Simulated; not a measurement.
# Ge2Te2SrCd2S2, r2SCAN: a self-consistent calculation at fixed positions

Program: an electronic-structure code (development build), plane waves with its own PAW datasets. The cell is a stack of two films. It was generated, and needn't be a real material.

## Input

Lengths are in Å, energies in eV and positions fractional. Keys for the starting density, mixing and convergence are left out.

```yaml
crystal:
  lattice:
    - [4.45102, -0.032296, -0.013266]
    - [-0.038515, 5.517078, -0.109573]
    - [-0.031933, -0.22116, 11.043283]
  atoms:
    - { symbol: Ge, position: [0.556854, 0.843989, 0.307883] }
    - { symbol: Ge, position: [0.573568, 0.838691, 0.069544] }
    - { symbol: Te, position: [0.065562, 0.83127, 0.456483] }
    - { symbol: Te, position: [0.565086, 0.322201, 0.459982] }
    - { symbol: Sr, position: [0.064467, 0.305412, 0.193359] }
    - { symbol: Cd, position: [0.614013, 0.450846, 0.65953] }
    - { symbol: Cd, position: [0.132593, 0.014817, 0.860367] }
    - { symbol: S, position: [0.149351, 0.742269, 0.674664] }
    - { symbol: S, position: [0.680982, 0.265772, 0.860164] }
kpoints:
  mp_grid: { grid: [4, 3, 2], shift: [0.0, 0.0, 0.5] }
magnetization:
  spin_polarized: false
scf:
  occupations: { method: fermi_dirac }
  lower_state_search: "off"
hamiltonian:
  pseudopotentials: { kind: paw }
  xc: r2scan
basis:
  ecutwfc: 500
```

## Result

- Free energy: -44498.5916 eV per cell, -4944.2880 eV per atom (its zero depends on the PAW datasets)
- Energy extrapolated to zero smearing: -44498.5281 eV per cell
- Valence electrons: 122
- k-points at the start of the run: 12
- Spin: not polarised

Electrons near each atom are the smooth valence density's integral over a sphere (radii in Å: Ge 1.40, Te 1.40, Sr 1.40, Cd 1.40, S 1.32). The spheres may overlap, only waves up to 11 Å⁻¹ are summed, and the values aren't ionic charges.

| Atom | Electrons |
|---|---|
| Ge 1 | 12.76 |
| Ge 2 | 12.56 |
| Te 3 | 14.02 |
| Te 4 | 14.30 |
| Sr 5 | 7.89 |
| Cd 6 | 18.96 |
| Cd 7 | 18.65 |
| S 8 | 5.34 |
| S 9 | 5.28 |

Long-wave Fourier components of the smooth valence density, as its integral over the cell times exp(-iG·r), in electrons:

| h k l | d, Å | Re | Im |
|---|---|---|---|
| 0 0 1 | 11.037 | -15.8 | 5.65 |
| 0 0 2 | 5.518 | 2.02 | 9.46 |
| 0 1 0 | 5.513 | 11.5 | 6.26 |
| 0 1 -1 | 5.013 | 8.73 | 8.94 |
| 0 1 1 | 4.855 | 33.7 | -7.20 |
| 1 0 0 | 4.451 | -16.0 | 5.81 |
| 1 0 -1 | 4.137 | 4.13 | -14.6 |
| 1 0 1 | 4.119 | 11.6 | 0.43 |
| 0 1 -2 | 3.981 | 3.29 | -26.3 |
| 0 1 2 | 3.825 | 5.54 | 32.7 |
| 0 0 3 | 3.679 | -6.03 | -7.69 |
| 1 -1 0 | 3.488 | 11.2 | -21.2 |
| 1 0 -2 | 3.475 | -14.9 | -13.8 |
| 1 0 2 | 3.454 | 13.6 | 15.5 |

This state isn't known to be the ground state.
